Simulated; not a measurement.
# Tl2Al2F8, PBE: a self-consistent calculation at fixed positions

Program: an electronic-structure code (development build), plane waves with its own PAW datasets. The cell is disordered. It was generated, and needn't be a real material.

## Input

Lengths are in Å, energies in eV and positions fractional. Keys for the starting density, mixing and convergence are left out.

```yaml
crystal:
  lattice:
    - [5.090285, -0.844927, 0.176625]
    - [-0.683453, 6.545534, -0.133214]
    - [0.104015, -1.43926, 5.283094]
  atoms:
    - { symbol: Tl, position: [0.608266, 0.513232, 0.084691] }
    - { symbol: Tl, position: [0.939043, 0.321551, 0.575894] }
    - { symbol: Al, position: [0.136396, 0.97222, 0.009527] }
    - { symbol: Al, position: [0.992912, 0.854367, 0.484103] }
    - { symbol: F, position: [0.611395, 0.994507, 0.998951] }
    - { symbol: F, position: [0.292261, 0.643284, 0.853376] }
    - { symbol: F, position: [0.904233, 0.254145, 0.085323] }
    - { symbol: F, position: [0.456842, 0.249626, 0.406696] }
    - { symbol: F, position: [0.57427, 0.547467, 0.623914] }
    - { symbol: F, position: [0.131083, 0.536495, 0.241683] }
    - { symbol: F, position: [0.445411, 0.022293, 0.651431] }
    - { symbol: F, position: [0.607859, 0.918683, 0.318709] }
kpoints:
  mp_grid: { grid: [4, 3, 4], shift: [0.5, 0.0, 0.0] }
magnetization:
  spin_polarized: false
scf:
  occupations: { method: cold, width: 0.1483 }
  lower_state_search: "off"
hamiltonian:
  pseudopotentials: { kind: paw }
  xc: pbe
basis:
  ecutwfc: 420
```

## Result

- Free energy: -30417.8199 eV per cell, -2534.8183 eV per atom (its zero depends on the PAW datasets)
- Energy extrapolated to zero smearing: -30417.8168 eV per cell
- Valence electrons: 88
- k-points at the start of the run: 24
- Spin: not polarised

Electrons near each atom are the smooth valence density's integral over a sphere (radii in Å: Tl 1.40, Al 1.40, F 0.96). The spheres may overlap, only waves up to 11 Å⁻¹ are summed, and the values aren't ionic charges.

| Atom | Electrons |
|---|---|
| Tl 1 | 11.13 |
| Tl 2 | 11.10 |
| Al 3 | 1.46 |
| Al 4 | 1.50 |
| F 5 | 6.53 |
| F 6 | 6.58 |
| F 7 | 6.58 |
| F 8 | 6.57 |
| F 9 | 6.56 |
| F 10 | 6.60 |
| F 11 | 6.56 |
| F 12 | 6.56 |

Long-wave Fourier components of the smooth valence density, as its integral over the cell times exp(-iG·r), in electrons:

| h k l | d, Å | Re | Im |
|---|---|---|---|
| 0 1 0 | 6.113 | -10.7 | -9.12 |
| 0 0 1 | 5.252 | -0.50 | -4.92 |
| 1 0 0 | 4.976 | -16.2 | 8.84 |
| 0 1 -1 | 4.648 | 0.23 | 6.96 |
| 1 -1 0 | 4.442 | -15.2 | 12.8 |
| 1 -1 1 | 3.818 | 1.54 | 5.14 |
| 1 0 1 | 3.651 | 5.50 | 1.25 |
| 1 0 -1 | 3.575 | -5.03 | 5.36 |
| 0 1 1 | 3.541 | -4.76 | 9.18 |
| 1 1 0 | 3.458 | -1.61 | -5.80 |
| 1 1 -1 | 3.090 | 1.01 | -5.41 |
| 1 -1 -1 | 3.082 | -2.87 | 8.03 |
| 0 2 0 | 3.056 | 13.6 | -2.27 |
| 0 2 -1 | 3.017 | 1.10 | -6.88 |

This state isn't known to be the ground state.
